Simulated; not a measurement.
# Cs2F12Bi2, r2SCAN: a self-consistent calculation at fixed positions

Program: an electronic-structure code (development build), plane waves with its own PAW datasets. The cell is a slab in vacuum. It was generated, and needn't be a real material.

## Input

Lengths are in Å, energies in eV and positions fractional. Keys for the starting density, mixing and convergence are left out.

```yaml
crystal:
  lattice:
    - [5.223709, 0.0, 0.0]
    - [-0.36473, -5.307554, 0.0]
    - [0.0, 0.0, 17.716856]
  atoms:
    - { symbol: Cs, position: [0.452115, 0.444801, 0.163245] }
    - { symbol: Cs, position: [0.321072, 0.329226, 0.458016] }
    - { symbol: F, position: [0.619396, 0.019249, 0.249819] }
    - { symbol: F, position: [0.530822, 0.940746, 0.544235] }
    - { symbol: F, position: [0.011211, 0.703255, 0.218644] }
    - { symbol: F, position: [0.902438, 0.599414, 0.514915] }
    - { symbol: F, position: [0.78594, 0.692209, 0.047545] }
    - { symbol: F, position: [0.652671, 0.60277, 0.333072] }
    - { symbol: F, position: [0.245075, 0.886887, 0.072716] }
    - { symbol: F, position: [0.159029, 0.758982, 0.383586] }
    - { symbol: F, position: [0.865422, 0.173025, 0.100945] }
    - { symbol: F, position: [0.763569, 0.070262, 0.388491] }
    - { symbol: F, position: [0.100105, 0.17233, 0.2755] }
    - { symbol: F, position: [0.993074, 0.088669, 0.576742] }
    - { symbol: Bi, position: [0.968514, 0.987989, 0.015836] }
    - { symbol: Bi, position: [0.873935, 0.88625, 0.311017] }
kpoints:
  mp_grid: { grid: [4, 4, 1], shift: [0.0, 0.5, 0.0] }
magnetization:
  spin_polarized: false
scf:
  occupations: { method: fermi_dirac, width: 0.0272 }
  lower_state_search: "off"
hamiltonian:
  pseudopotentials: { kind: paw }
  xc: r2scan
basis:
  ecutwfc: 500
```

## Result

- Free energy: -45904.3520 eV per cell, -2869.0220 eV per atom (its zero depends on the PAW datasets)
- Energy extrapolated to zero smearing: -45904.3244 eV per cell
- Valence electrons: 132
- k-points at the start of the run: 8
- Spin: not polarised

Electrons near each atom are the smooth valence density's integral over a sphere (radii in Å: Cs 1.40, F 0.96, Bi 1.40). The spheres may overlap, only waves up to 11 Å⁻¹ are summed, and the values aren't ionic charges.

| Atom | Electrons |
|---|---|
| Cs 1 | 6.69 |
| Cs 2 | 6.69 |
| F 3 | 6.81 |
| F 4 | 6.41 |
| F 5 | 6.72 |
| F 6 | 6.44 |
| F 7 | 6.81 |
| F 8 | 6.78 |
| F 9 | 6.81 |
| F 10 | 6.67 |
| F 11 | 6.79 |
| F 12 | 6.84 |
| F 13 | 6.75 |
| F 14 | 6.39 |
| Bi 15 | 13.52 |
| Bi 16 | 13.86 |

Long-wave Fourier components of the smooth valence density, as its integral over the cell times exp(-iG·r), in electrons:

| h k l | d, Å | Re | Im |
|---|---|---|---|
| 0 0 1 | 17.717 | -10.3 | -63.9 |
| 0 0 2 | 8.858 | 13.6 | -4.05 |
| 0 0 3 | 5.906 | 16.2 | -1.38 |
| 0 1 0 | 5.308 | 32.3 | 15.8 |
| 1 0 0 | 5.211 | 29.8 | 19.7 |
| 0 1 1 | 5.084 | 14.4 | -8.73 |
| 0 1 -1 | 5.084 | -6.16 | 11.7 |
| 1 0 1 | 5.000 | 18.0 | -11.1 |
| 1 0 -1 | 5.000 | -4.03 | 9.97 |
| 0 1 2 | 4.553 | -0.37 | -1.20 |
| 0 1 -2 | 4.553 | 12.1 | 2.93 |
| 1 0 2 | 4.492 | 3.90 | -3.18 |
| 1 0 -2 | 4.492 | 10.9 | -0.25 |
| 0 0 4 | 4.429 | 12.2 | -36.2 |

This state isn't known to be the ground state.
